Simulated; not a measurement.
# Sc3GeO8, r2SCAN: a self-consistent calculation at fixed positions

Program: an electronic-structure code (development build), plane waves with its own PAW datasets. The cell is a known structure type with other elements put in, then strained and with its atoms displaced. It was generated, and needn't be a real material.

## Input

Lengths are in Å, energies in eV and positions fractional. Keys for the starting density, mixing and convergence are left out.

```yaml
crystal:
  lattice:
    - [0.028853, 5.218976, -0.000869]
    - [5.042071, 0.028853, 0.076149]
    - [2.455951, 2.624822, -5.380276]
  atoms:
    - { symbol: Sc, position: [0.501848, 0.516716, 0.979015] }
    - { symbol: Sc, position: [0.747746, 0.219227, 0.504062] }
    - { symbol: Sc, position: [0.253093, 0.750263, 0.509544] }
    - { symbol: Ge, position: [0.010485, 0.006594, 0.983545] }
    - { symbol: O, position: [0.555591, 0.547457, 0.319822] }
    - { symbol: O, position: [0.495858, 0.878029, 0.661671] }
    - { symbol: O, position: [0.149407, 0.147874, 0.323265] }
    - { symbol: O, position: [0.872837, 0.463715, 0.680909] }
    - { symbol: O, position: [0.304, 0.30511, 0.819854] }
    - { symbol: O, position: [0.684549, 0.119545, 0.193597] }
    - { symbol: O, position: [0.84793, 0.877039, 0.834563] }
    - { symbol: O, position: [0.12892, 0.710515, 0.17671] }
kpoints:
  mp_grid: { grid: [4, 4, 4], shift: [0.5, 0.0, 0.5] }
magnetization:
  spin_polarized: false
scf:
  occupations: { method: fermi_dirac, width: 0.0344 }
  lower_state_search: "off"
hamiltonian:
  pseudopotentials: { kind: paw }
  xc: r2scan
basis:
  ecutwfc: 500
```

## Result

- Free energy: -15281.4051 eV per cell, -1273.4504 eV per atom (its zero depends on the PAW datasets)
- Energy extrapolated to zero smearing: -15281.3826 eV per cell
- Valence electrons: 95
- k-points at the start of the run: 32
- Spin: not polarised

Electrons near each atom are the smooth valence density's integral over a sphere (radii in Å: Sc 1.40, Ge 1.40, O 0.95). The spheres may overlap, only waves up to 11 Å⁻¹ are summed, and the values aren't ionic charges.

| Atom | Electrons |
|---|---|
| Sc 1 | 9.50 |
| Sc 2 | 10.07 |
| Sc 3 | 9.69 |
| Ge 4 | 14.06 |
| O 5 | 5.55 |
| O 6 | 5.75 |
| O 7 | 5.60 |
| O 8 | 5.60 |
| O 9 | 5.68 |
| O 10 | 5.58 |
| O 11 | 5.70 |
| O 12 | 5.61 |

Long-wave Fourier components of the smooth valence density, as its integral over the cell times exp(-iG·r), in electrons:

| h k l | d, Å | Re | Im |
|---|---|---|---|
| 0 0 1 | 5.416 | 2.44 | 2.54 |
| 1 0 1 | 4.703 | 3.82 | -0.71 |
| 1 0 0 | 4.700 | 2.24 | 0.96 |
| 0 1 0 | 4.623 | 6.21 | 0.56 |
| 0 1 1 | 4.519 | 2.23 | 0.46 |
| 1 1 1 | 3.646 | 5.86 | -1.97 |
| 1 -1 0 | 3.605 | 6.25 | 2.69 |
| 1 1 0 | 3.055 | 24.7 | 0.66 |
| 1 -1 1 | 3.032 | 26.8 | 0.84 |
| 1 1 2 | 2.995 | 28.7 | 0.86 |
| 0 1 -1 | 2.978 | 6.34 | 0.87 |
| 1 -1 -1 | 2.971 | 29.9 | -3.43 |
| 1 0 2 | 2.970 | 7.12 | -0.79 |
| 1 0 -1 | 2.969 | 9.33 | -1.23 |

This state isn't known to be the ground state.
